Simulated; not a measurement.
# Gd2Cs2Cd2Se6, r2SCAN: a self-consistent calculation at fixed positions

Program: an electronic-structure code (development build), plane waves with its own PAW datasets. The cell is a slab in vacuum. It was generated, and needn't be a real material.

## Input

Lengths are in Å, energies in eV and positions fractional. Keys for the starting density, mixing and convergence are left out.

```yaml
crystal:
  lattice:
    - [8.337689, 0.0, 0.0]
    - [1.164168, -4.066193, 0.0]
    - [0.0, 0.0, 21.925656]
  atoms:
    - { symbol: Gd, position: [0.010147, 0.97402, 0.179337] }
    - { symbol: Gd, position: [0.031113, 0.900076, 0.437058] }
    - { symbol: Cs, position: [0.533439, 0.704584, 0.048999] }
    - { symbol: Cs, position: [0.499907, 0.2141, 0.303927] }
    - { symbol: Cd, position: [0.097555, 0.447991, 0.050226] }
    - { symbol: Cd, position: [0.94581, 0.506332, 0.302957] }
    - { symbol: Se, position: [0.267368, 0.359578, 0.155406] }
    - { symbol: Se, position: [0.803329, 0.562313, 0.40453] }
    - { symbol: Se, position: [0.777871, 0.585407, 0.20535] }
    - { symbol: Se, position: [0.272956, 0.297892, 0.453358] }
    - { symbol: Se, position: [0.871347, 0.043004, 0.062843] }
    - { symbol: Se, position: [0.150767, 0.894966, 0.305596] }
kpoints:
  mp_grid: { grid: [3, 5, 1], shift: [0.5, 0.5, 0.0] }
magnetization:
  spin_polarized: false
scf:
  occupations: { method: fermi_dirac, width: 0.0162 }
  lower_state_search: standard
hamiltonian:
  pseudopotentials: { kind: paw }
  xc: r2scan
basis:
  ecutwfc: 500
```

## Result

- Free energy: -79468.0204 eV per cell, -6622.3350 eV per atom (its zero depends on the PAW datasets)
- Energy extrapolated to zero smearing: -79468.0137 eV per cell
- Valence electrons: 190
- k-points at the start of the run: 8
- Spin: not polarised

Electrons near each atom are the smooth valence density's integral over a sphere (radii in Å: Gd 1.40, Cs 1.40, Cd 1.40, Se 1.40). The spheres may overlap, only waves up to 11 Å⁻¹ are summed, and the values aren't ionic charges.

| Atom | Electrons |
|---|---|
| Gd 1 | 15.78 |
| Gd 2 | 15.73 |
| Cs 3 | 6.68 |
| Cs 4 | 6.69 |
| Cd 5 | 18.62 |
| Cd 6 | 18.89 |
| Se 7 | 15.01 |
| Se 8 | 15.11 |
| Se 9 | 15.14 |
| Se 10 | 14.93 |
| Se 11 | 15.05 |
| Se 12 | 15.10 |

Long-wave Fourier components of the smooth valence density, as its integral over the cell times exp(-iG·r), in electrons:

| h k l | d, Å | Re | Im |
|---|---|---|---|
| 0 0 1 | 21.926 | 3.13 | -122 |
| 0 0 2 | 10.963 | 0.54 | -0.94 |
| 1 0 0 | 8.016 | 73.3 | -9.36 |
| 1 0 1 | 7.528 | 0.51 | -43.8 |
| 1 0 -1 | 7.528 | 2.20 | 52.6 |
| 0 0 3 | 7.309 | 1.75 | -43.8 |
| 1 0 2 | 6.471 | -4.94 | -8.76 |
| 1 0 -2 | 6.471 | 1.53 | -12.8 |
| 0 0 4 | 5.481 | 2.80 | 0.99 |
| 1 0 3 | 5.401 | -0.83 | -5.75 |
| 1 0 -3 | 5.401 | 14.2 | 28.0 |
| 1 0 4 | 4.525 | 1.91 | -7.64 |
| 1 0 -4 | 4.525 | 0.58 | 3.71 |
| 0 0 5 | 4.385 | 3.77 | -37.6 |

This state isn't known to be the ground state.
